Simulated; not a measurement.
# Rh3Mo, ωPBEh: a self-consistent calculation at fixed positions

Program: an electronic-structure code (development build), plane waves with its own PAW datasets. The cell is a known structure type with other elements put in, at an estimated volume. It was generated, and needn't be a real material.

## Input

Lengths are in Å, energies in eV and positions fractional. Keys for the starting density, mixing and convergence are left out.

```yaml
crystal:
  lattice:
    - [3.84715011, 0.0, 0.0]
    - [0.0, 3.84715011, 0.0]
    - [0.0, 0.0, 3.84715011]
  atoms:
    - { symbol: Rh, position: [0.0, 0.5, 0.5], spin: 1.0 }
    - { symbol: Rh, position: [0.5, 0.0, 0.5], spin: 1.0 }
    - { symbol: Rh, position: [0.5, 0.5, 0.0], spin: 1.0 }
    - { symbol: Mo, position: [0.0, 0.0, 0.0], spin: 2.0 }
kpoints:
  mp_grid: { grid: [5, 5, 5], shift: [0, 0, 0] }
magnetization:
  spin_polarized: true
scf:
  occupations: { method: methfessel_paxton, width: 0.0183 }
hamiltonian:
  pseudopotentials: { kind: paw }
  xc: wpbeh
basis:
  ecutwfc: 420
```

## Result

- Free energy: -24164.5853 eV per cell, -6041.1463 eV per atom (its zero depends on the PAW datasets)
- Energy extrapolated to zero smearing: -24164.5853 eV per cell
- Valence electrons: 65
- k-points at the start of the run: 10
- Spin: collinear, with every site's spin moment under 0.01 μB

Electrons near each atom are the smooth valence density's integral over a sphere (radii in Å: Rh 1.40, Mo 1.40). The spheres may overlap, only waves up to 11 Å⁻¹ are summed, and the values aren't ionic charges.

| Atom | Electrons |
|---|---|
| Rh 1 | 16.51 |
| Rh 2 | 16.51 |
| Rh 3 | 16.51 |
| Mo 4 | 12.59 |

Long-wave Fourier components of the smooth valence density, as its integral over the cell times exp(-iG·r), in electrons:

| h k l | d, Å | Re | Im |
|---|---|---|---|
| 0 0 1 | 3.847 | -3.26 | 0.00 |
| 0 1 0 | 3.847 | -3.26 | 0.00 |
| 1 0 0 | 3.847 | -3.26 | 0.00 |
| 0 1 1 | 2.720 | -2.99 | 0.00 |
| 0 1 -1 | 2.720 | -2.99 | 0.00 |
| 1 0 1 | 2.720 | -2.99 | 0.00 |
| 1 0 -1 | 2.720 | -2.99 | 0.00 |
| 1 1 0 | 2.720 | -2.99 | 0.00 |
| 1 -1 0 | 2.720 | -2.99 | 0.00 |
| 1 1 1 | 2.221 | 28.2 | 0.00 |
| 1 1 -1 | 2.221 | 28.2 | 0.00 |
| 1 -1 1 | 2.221 | 28.2 | 0.00 |
| 1 -1 -1 | 2.221 | 28.2 | 0.00 |
| 0 0 2 | 1.924 | 22.6 | 0.00 |

This state isn't known to be the ground state.
